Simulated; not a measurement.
# Zn2SrSb2, r2SCAN: a self-consistent calculation at fixed positions

Program: an electronic-structure code (development build), plane waves with its own PAW datasets. The cell is strained, with displaced atoms. It was generated, and needn't be a real material.

## Input

Lengths are in Å, energies in eV and positions fractional. Keys for the starting density, mixing and convergence are left out.

```yaml
crystal:
  lattice:
    - [2.235356, 3.891326, 0.006428]
    - [-2.271288, 3.912071, -0.014048]
    - [0.03511, -0.007544, 7.719939]
  atoms:
    - { symbol: Zn, position: [0.340309, 0.400944, 0.654894] }
    - { symbol: Zn, position: [0.704044, 0.614992, 0.339847] }
    - { symbol: Sr, position: [0.057306, 0.988846, 0.973862] }
    - { symbol: Sb, position: [0.370958, 0.347998, 0.30588] }
    - { symbol: Sb, position: [0.684847, 0.712944, 0.746645] }
kpoints:
  mp_grid: { grid: [5, 5, 3], shift: [0.5, 0.5, 0.0] }
magnetization:
  spin_polarized: false
scf:
  occupations: { method: fermi_dirac }
  lower_state_search: "off"
hamiltonian:
  pseudopotentials: { kind: paw }
  xc: r2scan
basis:
  ecutwfc: 500
```

## Result

- Free energy: -23207.0118 eV per cell, -4641.4024 eV per atom (its zero depends on the PAW datasets)
- Energy extrapolated to zero smearing: -23207.0109 eV per cell
- Valence electrons: 64
- k-points at the start of the run: 38
- Spin: not polarised

Electrons near each atom are the smooth valence density's integral over a sphere (radii in Å: Zn 1.40, Sr 1.40, Sb 1.40). The spheres may overlap, only waves up to 11 Å⁻¹ are summed, and the values aren't ionic charges.

| Atom | Electrons |
|---|---|
| Zn 1 | 11.23 |
| Zn 2 | 11.28 |
| Sr 3 | 8.06 |
| Sb 4 | 13.32 |
| Sb 5 | 13.34 |

Long-wave Fourier components of the smooth valence density, as its integral over the cell times exp(-iG·r), in electrons:

| h k l | d, Å | Re | Im |
|---|---|---|---|
| 0 0 1 | 7.720 | -8.88 | 2.04 |
| 0 1 0 | 3.918 | -17.7 | 2.91 |
| 1 1 0 | 3.902 | -9.57 | 3.30 |
| 1 0 0 | 3.887 | -14.0 | 1.09 |
| 0 0 2 | 3.860 | -20.8 | 8.17 |
| 0 1 -1 | 3.506 | 23.3 | -0.85 |
| 1 1 -1 | 3.485 | 7.14 | -2.94 |
| 0 1 1 | 3.481 | 7.03 | 6.45 |
| 1 0 1 | 3.481 | 9.49 | 1.60 |
| 1 1 1 | 3.479 | 9.20 | -8.04 |
| 1 0 -1 | 3.462 | 13.4 | -1.31 |
| 0 1 -2 | 2.762 | 19.1 | -2.15 |
| 1 0 2 | 2.748 | 5.23 | -5.51 |
| 1 1 -2 | 2.747 | 4.15 | -0.08 |

This state isn't known to be the ground state.
